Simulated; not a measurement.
# O4TaHg, BLYP: a self-consistent calculation at fixed positions

Program: an electronic-structure code (development build), plane waves with its own PAW datasets. The cell is a known structure type with other elements put in, then strained and with its atoms displaced. It was generated, and needn't be a real material.

## Input

Lengths are in Å, energies in eV and positions fractional. Keys for the starting density, mixing and convergence are left out.

```yaml
crystal:
  lattice:
    - [3.42379, 3.324027, -0.046593]
    - [3.408228, -3.30807, 0.082758]
    - [-0.018095, 0.066366, -3.358749]
  atoms:
    - { symbol: O, position: [0.152402, 0.132589, 0.482717] }
    - { symbol: O, position: [0.842621, 0.899105, 0.528032] }
    - { symbol: Ta, position: [0.496461, 0.535292, 0.510724] }
    - { symbol: O, position: [0.26369, 0.736851, 0.971825] }
    - { symbol: O, position: [0.719015, 0.287518, 0.005638] }
    - { symbol: Hg, position: [0.977257, 0.012072, 0.010935] }
kpoints:
  mp_grid: { grid: [4, 4, 5], shift: [0.5, 0.0, 0.0] }
magnetization:
  spin_polarized: false
scf:
  occupations: { method: gaussian, width: 0.1931 }
  lower_state_search: "off"
hamiltonian:
  pseudopotentials: { kind: paw }
  xc: blyp
basis:
  ecutwfc: 420
```

## Result

- Free energy: -26062.5707 eV per cell, -4343.7618 eV per atom (its zero depends on the PAW datasets)
- Energy extrapolated to zero smearing: -26062.5344 eV per cell
- Valence electrons: 57
- k-points at the start of the run: 40
- Spin: not polarised

Electrons near each atom are the smooth valence density's integral over a sphere (radii in Å: O 0.95, Ta 1.40, Hg 1.40). The spheres may overlap, only waves up to 11 Å⁻¹ are summed, and the values aren't ionic charges.

| Atom | Electrons |
|---|---|
| O 1 | 5.76 |
| O 2 | 5.87 |
| Ta 3 | 10.72 |
| O 4 | 5.77 |
| O 5 | 5.82 |
| Hg 6 | 20.43 |

Long-wave Fourier components of the smooth valence density, as its integral over the cell times exp(-iG·r), in electrons:

| h k l | d, Å | Re | Im |
|---|---|---|---|
| 1 0 0 | 4.769 | 11.1 | 2.07 |
| 0 1 0 | 4.745 | 13.2 | 0.13 |
| 1 1 0 | 3.416 | 28.7 | -0.65 |
| 0 0 1 | 3.357 | 6.18 | 0.57 |
| 1 -1 0 | 3.314 | 20.0 | 4.45 |
| 0 1 -1 | 2.788 | 11.4 | -0.55 |
| 1 0 1 | 2.772 | 11.3 | 0.67 |
| 1 0 -1 | 2.719 | 11.0 | 2.75 |
| 0 1 1 | 2.696 | 7.39 | -2.30 |
| 1 1 -1 | 2.407 | 14.6 | 1.17 |
| 1 -1 1 | 2.406 | -9.61 | -1.46 |
| 2 0 0 | 2.385 | 4.39 | 2.13 |
| 1 1 1 | 2.381 | 12.7 | 1.59 |
| 0 2 0 | 2.373 | 7.72 | -2.57 |

This state isn't known to be the ground state.
